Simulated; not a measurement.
# Zr4Mn2Se8, PBE: a self-consistent calculation at fixed positions

Program: an electronic-structure code (development build), plane waves with its own PAW datasets. The cell is a known structure type with other elements put in, then strained and with its atoms displaced. It was generated, and needn't be a real material.

## Input

Lengths are in Å, energies in eV and positions fractional. Keys for the starting density, mixing and convergence are left out.

```yaml
crystal:
  lattice:
    - [0.096965, 5.296649, 5.534428]
    - [5.268606, 0.276185, 5.355208]
    - [5.528986, 5.377808, 0.015805]
  atoms:
    - { symbol: Zr, position: [0.644471, 0.592002, 0.639096] }
    - { symbol: Zr, position: [0.18218, 0.6195, 0.601414] }
    - { symbol: Zr, position: [0.613129, 0.618887, 0.134346] }
    - { symbol: Zr, position: [0.598828, 0.132667, 0.632181] }
    - { symbol: Mn, position: [0.010232, 0.998008, 0.989348] }
    - { symbol: Mn, position: [0.269503, 0.258774, 0.22672] }
    - { symbol: Se, position: [0.374804, 0.358395, 0.380366] }
    - { symbol: Se, position: [0.398567, 0.865619, 0.874213] }
    - { symbol: Se, position: [0.376396, 0.35615, 0.9057] }
    - { symbol: Se, position: [0.873721, 0.393683, 0.864998] }
    - { symbol: Se, position: [0.874104, 0.362366, 0.409085] }
    - { symbol: Se, position: [0.895342, 0.862449, 0.888353] }
    - { symbol: Se, position: [0.395333, 0.879729, 0.373875] }
    - { symbol: Se, position: [0.904138, 0.841358, 0.369895] }
kpoints:
  mp_grid: { grid: [3, 3, 3], shift: [0.0, 0.0, 0.5] }
magnetization:
  spin_polarized: false
scf:
  occupations: { method: fermi_dirac }
  lower_state_search: "off"
hamiltonian:
  pseudopotentials: { kind: paw }
  xc: pbe
basis:
  ecutwfc: 420
```

## Result

- Free energy: -68294.3814 eV per cell, -4878.1701 eV per atom (its zero depends on the PAW datasets)
- Energy extrapolated to zero smearing: -68294.0865 eV per cell
- Valence electrons: 206
- k-points at the start of the run: 14
- Spin: not polarised

Electrons near each atom are the smooth valence density's integral over a sphere (radii in Å: Zr 1.40, Mn 1.40, Se 1.40). The spheres may overlap, only waves up to 11 Å⁻¹ are summed, and the values aren't ionic charges.

| Atom | Electrons |
|---|---|
| Zr 1 | 10.26 |
| Zr 2 | 10.14 |
| Zr 3 | 10.10 |
| Zr 4 | 10.15 |
| Mn 5 | 14.74 |
| Mn 6 | 15.23 |
| Se 7 | 15.41 |
| Se 8 | 15.41 |
| Se 9 | 15.59 |
| Se 10 | 15.39 |
| Se 11 | 15.26 |
| Se 12 | 15.21 |
| Se 13 | 15.39 |
| Se 14 | 15.15 |

Long-wave Fourier components of the smooth valence density, as its integral over the cell times exp(-iG·r), in electrons:

| h k l | d, Å | Re | Im |
|---|---|---|---|
| 1 1 1 | 6.303 | 5.14 | 5.17 |
| 0 0 1 | 6.272 | 1.12 | 0.77 |
| 1 0 0 | 6.139 | -5.46 | -3.60 |
| 0 1 0 | 5.872 | -4.42 | -0.71 |
| 1 1 0 | 5.432 | -2.56 | 1.46 |
| 0 1 1 | 5.339 | 5.23 | 0.29 |
| 1 0 1 | 5.188 | -4.68 | 0.20 |
| 1 0 -1 | 3.870 | 24.8 | -3.58 |
| 1 1 2 | 3.855 | 23.5 | 0.75 |
| 2 1 1 | 3.825 | 24.4 | 5.37 |
| 1 2 1 | 3.748 | 23.4 | 2.89 |
| 0 1 -1 | 3.682 | 22.8 | 2.31 |
| 1 -1 0 | 3.599 | 22.3 | -9.38 |
| 2 1 0 | 3.300 | 35.2 | 21.8 |

This state isn't known to be the ground state.
